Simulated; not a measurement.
# TiLiO2, CAM-B3LYP: a self-consistent calculation at fixed positions

Program: an electronic-structure code (development build), plane waves with its own PAW datasets. The cell is a known structure type with other elements put in, at an estimated volume. It was generated, and needn't be a real material.

## Input

Lengths are in Å, energies in eV and positions fractional. Keys for the starting density, mixing and convergence are left out.

```yaml
crystal:
  lattice:
    - [3.018145, 0.0, 0.0]
    - [-1.509072, 2.613793, 0.0]
    - [-1.509072, 0.871264, 4.763742]
  atoms:
    - { symbol: Ti, position: [0.0, 0.0, 0.0], spin: 1.0 }
    - { symbol: Li, position: [0.5, 0.5, 0.5] }
    - { symbol: O, position: [0.25, 0.75, 0.75] }
    - { symbol: O, position: [0.75, 0.25, 0.25] }
kpoints:
  mp_grid: { grid: [7, 7, 4], shift: [0, 0, 0] }
magnetization:
  spin_polarized: true
scf:
  occupations: { method: fermi_dirac }
hamiltonian:
  pseudopotentials: { kind: paw }
  xc: cam_b3lyp
basis:
  ecutwfc: 420
```

## Result

- Free energy: -3854.2722 eV per cell, -963.5681 eV per atom (its zero depends on the PAW datasets)
- Energy extrapolated to zero smearing: -3854.2722 eV per cell
- Valence electrons: 27
- k-points at the start of the run: 60
- Spin: collinear
- Total spin moment of the cell: about 1.0 μB

Electrons near each atom are the smooth valence density's integral over a sphere (radii in Å: Ti 1.40, Li 1.40, O 0.95). The spheres may overlap, only waves up to 11 Å⁻¹ are summed, and the values aren't ionic charges. The spin moments are the program's own, from other spheres that don't overlap.

| Atom | Electrons | Spin moment, μB |
|---|---|---|
| Ti 1 | 11.23 | 0.72 |
| Li 2 | 3.43 | 0.00 |
| O 3 | 5.77 | 0.03 |
| O 4 | 5.77 | 0.03 |

Long-wave Fourier components of the smooth valence density, as its integral over the cell times exp(-iG·r), in electrons:

| h k l | d, Å | Re | Im |
|---|---|---|---|
| 0 0 1 | 4.764 | 7.03 | 0.00 |
| 0 1 0 | 2.571 | 4.60 | 0.00 |
| 1 0 0 | 2.571 | 4.60 | 0.00 |
| 1 -1 -1 | 2.571 | 4.53 | 0.00 |
| 1 -1 0 | 2.455 | -0.15 | 0.00 |
| 0 0 2 | 2.382 | 0.08 | 0.00 |
| 0 1 -1 | 2.110 | 13.3 | 0.00 |
| 1 -1 -2 | 2.110 | 13.3 | 0.00 |
| 1 0 1 | 2.110 | 13.3 | 0.00 |
| 0 1 2 | 1.929 | 3.21 | 0.00 |
| 1 0 -2 | 1.929 | 3.21 | 0.00 |
| 1 -1 1 | 1.929 | 2.98 | 0.00 |
| 0 1 -2 | 1.609 | 2.20 | 0.00 |
| 1 0 2 | 1.609 | 2.20 | 0.00 |

This state isn't known to be the ground state. A hybrid can settle in a wrong state on a partly filled d or f shell, so these values are doubtful.
